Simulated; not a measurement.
# Cs2Ho2S4, PBE: a self-consistent calculation at fixed positions

Program: an electronic-structure code (development build), plane waves with its own PAW datasets. The cell is disordered. It was generated, and needn't be a real material.

## Input

Lengths are in Å, energies in eV and positions fractional. Keys for the starting density, mixing and convergence are left out.

```yaml
crystal:
  lattice:
    - [6.049633, -0.311538, -1.949276]
    - [-0.476279, 6.976693, -0.445893]
    - [-0.224211, 0.065571, 5.875672]
  atoms:
    - { symbol: Cs, position: [0.060654, 0.598067, 0.367765] }
    - { symbol: Cs, position: [0.470159, 0.1491, 0.762533] }
    - { symbol: Ho, position: [0.557959, 0.848777, 0.277276] }
    - { symbol: Ho, position: [0.973752, 0.898494, 0.855194] }
    - { symbol: S, position: [0.894136, 0.487883, 0.799351] }
    - { symbol: S, position: [0.912752, 0.215515, 0.563611] }
    - { symbol: S, position: [0.571837, 0.384833, 0.270517] }
    - { symbol: S, position: [0.549866, 0.601627, 0.756766] }
kpoints:
  mp_grid: { grid: [3, 3, 3], shift: [0.5, 0.0, 0.0] }
magnetization:
  spin_polarized: false
scf:
  occupations: { method: fermi_dirac }
  lower_state_search: "off"
hamiltonian:
  pseudopotentials: { kind: paw }
  xc: pbe
basis:
  ecutwfc: 420
```

## Result

- Free energy: -37585.8387 eV per cell, -4698.2298 eV per atom (its zero depends on the PAW datasets)
- Energy extrapolated to zero smearing: -37585.0757 eV per cell
- Valence electrons: 84
- k-points at the start of the run: 14
- Spin: not polarised

Electrons near each atom are the smooth valence density's integral over a sphere (radii in Å: Cs 1.40, Ho 1.40, S 1.32). The spheres may overlap, only waves up to 11 Å⁻¹ are summed, and the values aren't ionic charges.

| Atom | Electrons |
|---|---|
| Cs 1 | 6.75 |
| Cs 2 | 6.73 |
| Ho 3 | 18.86 |
| Ho 4 | 18.94 |
| S 5 | 5.28 |
| S 6 | 5.24 |
| S 7 | 5.14 |
| S 8 | 5.17 |

Long-wave Fourier components of the smooth valence density, as its integral over the cell times exp(-iG·r), in electrons:

| h k l | d, Å | Re | Im |
|---|---|---|---|
| 0 1 0 | 6.949 | 12.2 | 19.1 |
| 1 0 0 | 5.936 | -0.56 | 15.1 |
| 0 0 1 | 5.503 | 0.86 | 4.38 |
| 1 0 -1 | 5.000 | 6.67 | -24.0 |
| 1 -1 0 | 4.803 | 3.97 | 1.40 |
| 0 1 -1 | 4.511 | -0.77 | 1.89 |
| 1 1 0 | 4.271 | -2.50 | 2.65 |
| 0 1 1 | 4.141 | 15.4 | 8.76 |
| 1 -1 -1 | 4.097 | -7.78 | -25.8 |
| 1 1 -1 | 4.021 | 17.2 | -9.56 |
| 1 0 1 | 3.475 | 7.81 | 22.5 |
| 0 2 0 | 3.475 | 1.15 | 20.1 |
| 1 -1 1 | 3.276 | 28.5 | 4.70 |
| 1 -2 0 | 3.166 | 18.0 | -0.61 |

This state isn't known to be the ground state.
